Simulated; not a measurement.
# Co2TbP2, PBE: a self-consistent calculation at fixed positions

Program: an electronic-structure code (development build), plane waves with its own PAW datasets. The cell is a known structure type with other elements put in, then strained and with its atoms displaced. It was generated, and needn't be a real material.

## Input

Lengths are in Å, energies in eV and positions fractional. Keys for the starting density, mixing and convergence are left out.

```yaml
crystal:
  lattice:
    - [0.049869, 3.984744, 0.027028]
    - [3.925486, 0.049869, 0.033394]
    - [1.947282, 1.984612, -4.798663]
  atoms:
    - { symbol: Co, position: [0.70809, 0.264172, 0.489488] }
    - { symbol: Co, position: [0.281004, 0.811271, 0.466626] }
    - { symbol: Tb, position: [0.011542, 0.948934, 0.95805] }
    - { symbol: P, position: [0.321929, 0.379772, 0.232014] }
    - { symbol: P, position: [0.667444, 0.597565, 0.70746] }
kpoints:
  mp_grid: { grid: [5, 5, 4], shift: [0.5, 0.0, 0.0] }
magnetization:
  spin_polarized: false
scf:
  occupations: { method: fermi_dirac }
  lower_state_search: "off"
hamiltonian:
  pseudopotentials: { kind: paw }
  xc: pbe
basis:
  ecutwfc: 420
```

## Result

- Free energy: -21706.5341 eV per cell, -4341.3068 eV per atom (its zero depends on the PAW datasets)
- Energy extrapolated to zero smearing: -21706.0856 eV per cell
- Valence electrons: 63
- k-points at the start of the run: 51
- Spin: not polarised

Electrons near each atom are the smooth valence density's integral over a sphere (radii in Å: Co 1.39, Tb 1.40, P 1.39). The spheres may overlap, only waves up to 11 Å⁻¹ are summed, and the values aren't ionic charges.

| Atom | Electrons |
|---|---|
| Co 1 | 17.20 |
| Co 2 | 17.12 |
| Tb 3 | 16.95 |
| P 4 | 4.92 |
| P 5 | 5.08 |

Long-wave Fourier components of the smooth valence density, as its integral over the cell times exp(-iG·r), in electrons:

| h k l | d, Å | Re | Im |
|---|---|---|---|
| 0 0 1 | 4.828 | -15.4 | -0.23 |
| 1 0 0 | 3.700 | 4.72 | -1.28 |
| 1 0 1 | 3.665 | 13.2 | 2.32 |
| 0 1 0 | 3.657 | 12.7 | 3.00 |
| 0 1 1 | 3.615 | 6.25 | 6.84 |
| 1 1 1 | 2.831 | -10.7 | 7.95 |
| 1 -1 0 | 2.761 | -10.5 | -10.8 |
| 1 0 -1 | 2.520 | 18.2 | -4.33 |
| 0 1 -1 | 2.509 | 6.79 | 2.25 |
| 1 0 2 | 2.487 | 8.18 | 4.25 |
| 0 1 2 | 2.469 | 8.14 | 8.16 |
| 1 1 0 | 2.465 | 29.5 | -1.90 |
| 1 1 2 | 2.420 | 28.5 | 8.25 |
| 0 0 2 | 2.414 | 27.5 | 10.0 |

This state isn't known to be the ground state.
